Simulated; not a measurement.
# Rb4Ge4H8, a composed functional: a self-consistent calculation at fixed positions

Program: an electronic-structure code (development build), plane waves with its own PAW datasets. The cell is a known structure type with other elements put in, at an estimated volume. It was generated, and needn't be a real material.

## Input

Lengths are in Å, energies in eV and positions fractional. Keys for the starting density, mixing and convergence are left out.

```yaml
crystal:
  lattice:
    - [7.413375, 0.0, 0.0]
    - [0.0, 4.459602, 0.0]
    - [0.0, 0.0, 9.49508]
  atoms:
    - { symbol: Rb, position: [0.3828, 0.25, 0.1734] }
    - { symbol: Rb, position: [0.1172, 0.75, 0.6734] }
    - { symbol: Rb, position: [0.8828, 0.25, 0.3266] }
    - { symbol: Rb, position: [0.6172, 0.75, 0.8266] }
    - { symbol: Ge, position: [0.4365, 0.25, 0.5351] }
    - { symbol: Ge, position: [0.0635, 0.75, 0.0351] }
    - { symbol: Ge, position: [0.9365, 0.25, 0.9649] }
    - { symbol: Ge, position: [0.5635, 0.75, 0.4649] }
    - { symbol: H, position: [0.2229, 0.25, 0.4822] }
    - { symbol: H, position: [0.2771, 0.75, 0.9822] }
    - { symbol: H, position: [0.7229, 0.25, 0.0178] }
    - { symbol: H, position: [0.7771, 0.75, 0.5178] }
    - { symbol: H, position: [0.1044, 0.75, 0.2056] }
    - { symbol: H, position: [0.3956, 0.25, 0.7056] }
    - { symbol: H, position: [0.6044, 0.75, 0.2944] }
    - { symbol: H, position: [0.8956, 0.25, 0.7944] }
kpoints:
  mp_grid: { grid: [3, 4, 2], shift: [0.0, 0.0, 0.0] }
magnetization:
  spin_polarized: false
scf:
  occupations: { method: methfessel_paxton, width: 0.2861 }
  lower_state_search: "off"
hamiltonian:
  pseudopotentials: { kind: paw }
  xc: { exchange: rpbe, correlation: pbe }
basis:
  ecutwfc: 420
```

## Result

- Free energy: -30424.4047 eV per cell, -1901.5253 eV per atom (its zero depends on the PAW datasets)
- Energy extrapolated to zero smearing: -30424.3983 eV per cell
- Valence electrons: 100
- k-points at the start of the run: 12
- Spin: not polarised

Electrons near each atom are the smooth valence density's integral over a sphere (radii in Å: Rb 1.40, Ge 1.40, H 0.66). The spheres may overlap, only waves up to 11 Å⁻¹ are summed, and the values aren't ionic charges.

| Atom | Electrons |
|---|---|
| Rb 1 | 7.48 |
| Rb 2 | 7.48 |
| Rb 3 | 7.48 |
| Rb 4 | 7.48 |
| Ge 5 | 13.19 |
| Ge 6 | 13.19 |
| Ge 7 | 13.19 |
| Ge 8 | 13.19 |
| H 9 | 0.66 |
| H 10 | 0.66 |
| H 11 | 0.66 |
| H 12 | 0.66 |
| H 13 | 0.66 |
| H 14 | 0.66 |
| H 15 | 0.66 |
| H 16 | 0.66 |

Long-wave Fourier components of the smooth valence density, as its integral over the cell times exp(-iG·r), in electrons:

| h k l | d, Å | Re | Im |
|---|---|---|---|
| 1 0 1 | 5.843 | 35.4 | 0.00 |
| 1 0 -1 | 5.843 | 35.4 | 0.00 |
| 0 0 2 | 4.747 | 28.8 | 0.00 |
| 0 1 1 | 4.037 | -7.18 | 0.00 |
| 0 1 -1 | 4.037 | 7.18 | 0.00 |
| 1 0 2 | 3.998 | -19.8 | 0.00 |
| 1 0 -2 | 3.998 | 19.8 | 0.00 |
| 2 0 0 | 3.707 | 29.9 | 0.00 |
| 1 1 1 | 3.545 | 13.2 | 0.00 |
| 1 1 -1 | 3.545 | 13.2 | 0.00 |
| 1 -1 1 | 3.545 | -13.2 | 0.00 |
| 1 -1 -1 | 3.545 | -13.2 | 0.00 |
| 2 0 1 | 3.453 | 7.65 | 0.00 |
| 2 0 -1 | 3.453 | -7.65 | 0.00 |

This state isn't known to be the ground state.
